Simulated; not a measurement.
# Br2Gd6Co, a composed functional: a self-consistent calculation at fixed positions

Program: an electronic-structure code (development build), plane waves with its own PAW datasets. The cell is a known structure type with other elements put in, then strained and with its atoms displaced. It was generated, and needn't be a real material.

## Input

Lengths are in Å, energies in eV and positions fractional. Keys for the starting density, mixing and convergence are left out.

```yaml
crystal:
  lattice:
    - [8.535963, -0.106815, 0.088255]
    - [-4.360486, 7.354702, 0.031665]
    - [0.044726, 0.044353, 4.273435]
  atoms:
    - { symbol: Br, position: [0.647993, 0.321541, 0.562431] }
    - { symbol: Br, position: [0.354422, 0.681037, 0.479801] }
    - { symbol: Gd, position: [0.747014, 0.017248, 0.487751] }
    - { symbol: Gd, position: [0.269786, 0.253177, 0.45902] }
    - { symbol: Gd, position: [0.995062, 0.751494, 0.442869] }
    - { symbol: Gd, position: [0.430027, 0.993453, 0.989232] }
    - { symbol: Gd, position: [0.636555, 0.633574, 0.027917] }
    - { symbol: Gd, position: [0.020232, 0.42446, 0.978534] }
    - { symbol: Co, position: [0.007125, 0.998112, 0.932785] }
kpoints:
  mp_grid: { grid: [3, 3, 4], shift: [0.5, 0.5, 0.5] }
magnetization:
  spin_polarized: false
scf:
  occupations: { method: fermi_dirac, width: 0.0984 }
  lower_state_search: "off"
hamiltonian:
  pseudopotentials: { kind: paw }
  xc: { exchange: { pbe: 0.63, slater: 0.37 }, correlation: lda }
basis:
  ecutwfc: 420
```

## Result

- Free energy: -66450.7407 eV per cell, -7383.4156 eV per atom (its zero depends on the PAW datasets)
- Energy extrapolated to zero smearing: -66448.2762 eV per cell
- Valence electrons: 139
- k-points at the start of the run: 18
- Spin: not polarised

Electrons near each atom are the smooth valence density's integral over a sphere (radii in Å: Br 1.40, Gd 1.40, Co 1.39). The spheres may overlap, only waves up to 11 Å⁻¹ are summed, and the values aren't ionic charges.

| Atom | Electrons |
|---|---|
| Br 1 | 6.14 |
| Br 2 | 6.13 |
| Gd 3 | 15.92 |
| Gd 4 | 15.87 |
| Gd 5 | 15.90 |
| Gd 6 | 15.92 |
| Gd 7 | 15.91 |
| Gd 8 | 15.86 |
| Co 9 | 16.36 |

Long-wave Fourier components of the smooth valence density, as its integral over the cell times exp(-iG·r), in electrons:

| h k l | d, Å | Re | Im |
|---|---|---|---|
| 1 -1 0 | 7.449 | 13.3 | -0.15 |
| 0 1 0 | 7.298 | 18.1 | 3.80 |
| 1 0 0 | 7.286 | 13.7 | 3.27 |
| 1 -2 0 | 4.274 | -7.29 | -1.49 |
| 0 0 1 | 4.272 | 5.76 | -1.57 |
| 2 -1 0 | 4.266 | -1.64 | -0.74 |
| 1 1 0 | 4.181 | -15.1 | 4.02 |
| 1 0 1 | 3.732 | -0.74 | 4.69 |
| 2 -2 0 | 3.725 | 22.6 | -11.5 |
| 0 1 1 | 3.721 | 2.33 | 10.8 |
| 1 -1 1 | 3.718 | -6.18 | -0.71 |
| 1 -1 -1 | 3.694 | -1.61 | 3.76 |
| 0 1 -1 | 3.653 | -7.91 | 0.37 |
| 0 2 0 | 3.649 | 14.5 | -2.69 |

This state isn't known to be the ground state.
